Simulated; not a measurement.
# PbCrO3, a composed functional: a self-consistent calculation at fixed positions

Program: an electronic-structure code (development build), plane waves with its own PAW datasets. The cell is a known structure type with other elements put in, at an estimated volume. It was generated, and needn't be a real material.

## Input

Lengths are in Å, energies in eV and positions fractional. Keys for the starting density, mixing and convergence are left out.

```yaml
crystal:
  lattice:
    - [3.90389087, 0.0, 0.0]
    - [0.0, 3.90389087, 0.0]
    - [0.0, 0.0, 4.15489227]
  atoms:
    - { symbol: Pb, position: [0.0, 0.0, 0.0] }
    - { symbol: Cr, position: [0.5, 0.5, 0.5382] }
    - { symbol: O, position: [0.5, 0.5, 0.113] }
    - { symbol: O, position: [0.5, 0.0, 0.615] }
    - { symbol: O, position: [0.0, 0.5, 0.615] }
kpoints:
  mp_grid: { grid: [5, 5, 4], shift: [0.5, 0.5, 0.0] }
magnetization:
  spin_polarized: false
scf:
  occupations: { method: gaussian, width: 0.0508 }
  lower_state_search: "off"
hamiltonian:
  pseudopotentials: { kind: paw }
  xc: { exchange: pbe, correlation: none }
basis:
  ecutwfc: 420
```

## Result

- Free energy: -16796.5014 eV per cell, -3359.3003 eV per atom (its zero depends on the PAW datasets)
- Energy extrapolated to zero smearing: -16796.4953 eV per cell
- Valence electrons: 46
- k-points at the start of the run: 18
- Spin: not polarised

Electrons near each atom are the smooth valence density's integral over a sphere (radii in Å: Pb 1.40, Cr 1.40, O 0.95). The spheres may overlap, only waves up to 11 Å⁻¹ are summed, and the values aren't ionic charges.

| Atom | Electrons |
|---|---|
| Pb 1 | 11.82 |
| Cr 2 | 14.25 |
| O 3 | 5.64 |
| O 4 | 5.66 |
| O 5 | 5.66 |

Long-wave Fourier components of the smooth valence density, as the integral over the cell of the density times exp(-iG·r), in electrons:

| h k l | d, Å | Re | Im |
|---|---|---|---|
| 0 0 1 | 4.155 | -4.86 | 6.04 |
| 0 1 0 | 3.904 | -6.42 | 0.00 |
| 1 0 0 | 3.904 | -6.42 | 0.00 |
| 0 1 1 | 2.845 | 12.4 | 0.70 |
| 0 1 -1 | 2.845 | 12.4 | -0.70 |
| 1 0 1 | 2.845 | 12.4 | 0.70 |
| 1 0 -1 | 2.845 | 12.4 | -0.70 |
| 1 1 0 | 2.760 | 11.2 | 0.00 |
| 1 -1 0 | 2.760 | 11.2 | 0.00 |
| 1 1 1 | 2.299 | 6.14 | -5.36 |
| 1 1 -1 | 2.299 | 6.14 | 5.36 |
| 1 -1 1 | 2.299 | 6.14 | -5.36 |
| 1 -1 -1 | 2.299 | 6.14 | 5.36 |
| 0 0 2 | 2.077 | 11.9 | -12.6 |

This state isn't known to be the ground state. Spin polarisation was switched off, and a magnetic state may lie much lower.
